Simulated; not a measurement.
# Sc2Ge2Au2, PBE: a self-consistent calculation at fixed positions

Program: an electronic-structure code (development build), plane waves with its own PAW datasets. The cell matches entry 1510169 of the Crystallography Open Database, at 1.011 times its volume per atom.

## Input

Lengths are in Å, energies in eV and positions fractional. Keys for the starting density, mixing and convergence are left out.

```yaml
crystal:
  lattice:
    - [2.161997, 3.744687, 0.0]
    - [-2.161997, 3.744687, 0.0]
    - [0.0, 0.0, 6.870896]
  atoms:
    - { symbol: Sc, position: [0.0, 0.0, 0.0012] }
    - { symbol: Sc, position: [0.0, 0.0, 0.5012] }
    - { symbol: Ge, position: [0.3333, 0.3334, 0.298] }
    - { symbol: Ge, position: [0.6666, 0.6667, 0.798] }
    - { symbol: Au, position: [0.3333, 0.3334, 0.7] }
    - { symbol: Au, position: [0.6666, 0.6667, 0.2] }
kpoints:
  mp_grid: { grid: [5, 5, 3], shift: [0.0, 0.0, 0.0] }
magnetization:
  spin_polarized: false
scf:
  occupations: { method: fermi_dirac }
  lower_state_search: "off"
hamiltonian:
  pseudopotentials: { kind: paw }
  xc: pbe
basis:
  ecutwfc: 420
```

## Result

- Free energy: -39164.6287 eV per cell, -6527.4381 eV per atom (its zero depends on the PAW datasets)
- Energy extrapolated to zero smearing: -39164.6061 eV per cell
- Valence electrons: 88
- k-points at the start of the run: 24
- Spin: not polarised

Electrons near each atom are the smooth valence density's integral over a sphere (radii in Å: Sc 1.40, Ge 1.40, Au 1.40). The spheres may overlap, only waves up to 11 Å⁻¹ are summed, and the values aren't ionic charges.

| Atom | Electrons |
|---|---|
| Sc 1 | 9.51 |
| Sc 2 | 9.51 |
| Ge 3 | 13.16 |
| Ge 4 | 13.16 |
| Au 5 | 18.10 |
| Au 6 | 18.10 |

Long-wave Fourier components of the smooth valence density, as its integral over the cell times exp(-iG·r), in electrons:

| h k l | d, Å | Re | Im |
|---|---|---|---|
| 0 1 0 | 3.745 | -9.75 | 0.01 |
| 1 0 0 | 3.745 | -9.75 | -0.01 |
| 1 1 0 | 3.745 | -9.74 | 0.00 |
| 0 0 2 | 3.435 | -24.2 | -3.71 |
| 1 0 1 | 3.288 | 3.96 | 12.0 |
| 1 0 -1 | 3.288 | -3.96 | 12.0 |
| 0 1 1 | 3.288 | 3.96 | 12.0 |
| 0 1 -1 | 3.288 | -3.96 | 12.0 |
| 1 1 1 | 3.288 | -3.96 | -12.0 |
| 1 1 -1 | 3.288 | 3.96 | -12.0 |
| 0 1 2 | 2.531 | 25.8 | 0.63 |
| 0 1 -2 | 2.531 | 25.8 | -0.64 |
| 1 0 2 | 2.531 | 25.8 | 0.64 |
| 1 0 -2 | 2.531 | 25.8 | -0.63 |

This state isn't known to be the ground state.
